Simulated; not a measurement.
# Ni2Ti2O6, PBE: a self-consistent calculation at fixed positions

Program: an electronic-structure code (development build), plane waves with its own PAW datasets. The cell matches entry 9007389 of the Crystallography Open Database, at 1.029 times its volume per atom.

## Input

Lengths are in Å, energies in eV and positions fractional. Keys for the starting density, mixing and convergence are left out.

```yaml
crystal:
  lattice:
    - [2.540067, 4.399518, 0.0]
    - [-2.540067, 4.399518, 0.0]
    - [0.0, -2.933012, 4.641354]
  atoms:
    - { symbol: Ni, position: [0.3506, 0.3506, 0.0518] }
    - { symbol: Ni, position: [0.6494, 0.6494, 0.9482] }
    - { symbol: Ti, position: [0.1445, 0.1445, 0.4335] }
    - { symbol: Ti, position: [0.8555, 0.8555, 0.5665] }
    - { symbol: O, position: [0.5606, 0.9482, 0.7365] }
    - { symbol: O, position: [0.2277, 0.5606, 0.7365] }
    - { symbol: O, position: [0.9482, 0.2277, 0.7365] }
    - { symbol: O, position: [0.4394, 0.0518, 0.2635] }
    - { symbol: O, position: [0.7723, 0.4394, 0.2635] }
    - { symbol: O, position: [0.0518, 0.7723, 0.2635] }
kpoints:
  mp_grid: { grid: [4, 4, 4], shift: [0.0, 0.0, 0.0] }
magnetization:
  spin_polarized: false
scf:
  occupations: { method: fermi_dirac }
  lower_state_search: "off"
hamiltonian:
  pseudopotentials: { kind: paw }
  xc: pbe
basis:
  ecutwfc: 420
```

## Result

- Free energy: -20087.9690 eV per cell, -2008.7969 eV per atom (its zero depends on the PAW datasets)
- Energy extrapolated to zero smearing: -20087.7951 eV per cell
- Valence electrons: 96
- k-points at the start of the run: 14
- Spin: not polarised

Electrons near each atom are the smooth valence density's integral over a sphere (radii in Å: Ni 1.38, Ti 1.40, O 0.95). The spheres may overlap, only waves up to 11 Å⁻¹ are summed, and the values aren't ionic charges.

| Atom | Electrons |
|---|---|
| Ni 1 | 17.54 |
| Ni 2 | 17.54 |
| Ti 3 | 12.03 |
| Ti 4 | 12.03 |
| O 5 | 5.71 |
| O 6 | 5.71 |
| O 7 | 5.71 |
| O 8 | 5.71 |
| O 9 | 5.71 |
| O 10 | 5.71 |

Long-wave Fourier components of the smooth valence density, as its integral over the cell times exp(-iG·r), in electrons:

| h k l | d, Å | Re | Im |
|---|---|---|---|
| 0 0 1 | 4.641 | 9.94 | 0.00 |
| 1 0 0 | 4.195 | -5.47 | 0.00 |
| 0 1 0 | 4.195 | -5.47 | 0.00 |
| 1 1 -1 | 4.195 | -5.47 | 0.00 |
| 1 0 -1 | 3.719 | -16.0 | 0.00 |
| 0 1 -1 | 3.719 | -16.0 | 0.00 |
| 1 1 0 | 3.719 | -16.0 | 0.00 |
| 1 0 1 | 2.730 | -30.4 | 0.00 |
| 1 1 -2 | 2.730 | -30.4 | 0.00 |
| 0 1 1 | 2.730 | -30.4 | 0.00 |
| 1 -1 0 | 2.540 | 25.8 | 0.00 |
| 1 2 -1 | 2.540 | 25.8 | 0.00 |
| 2 1 -1 | 2.540 | 25.8 | 0.00 |
| 0 1 -2 | 2.353 | -2.37 | 0.00 |

This state isn't known to be the ground state.
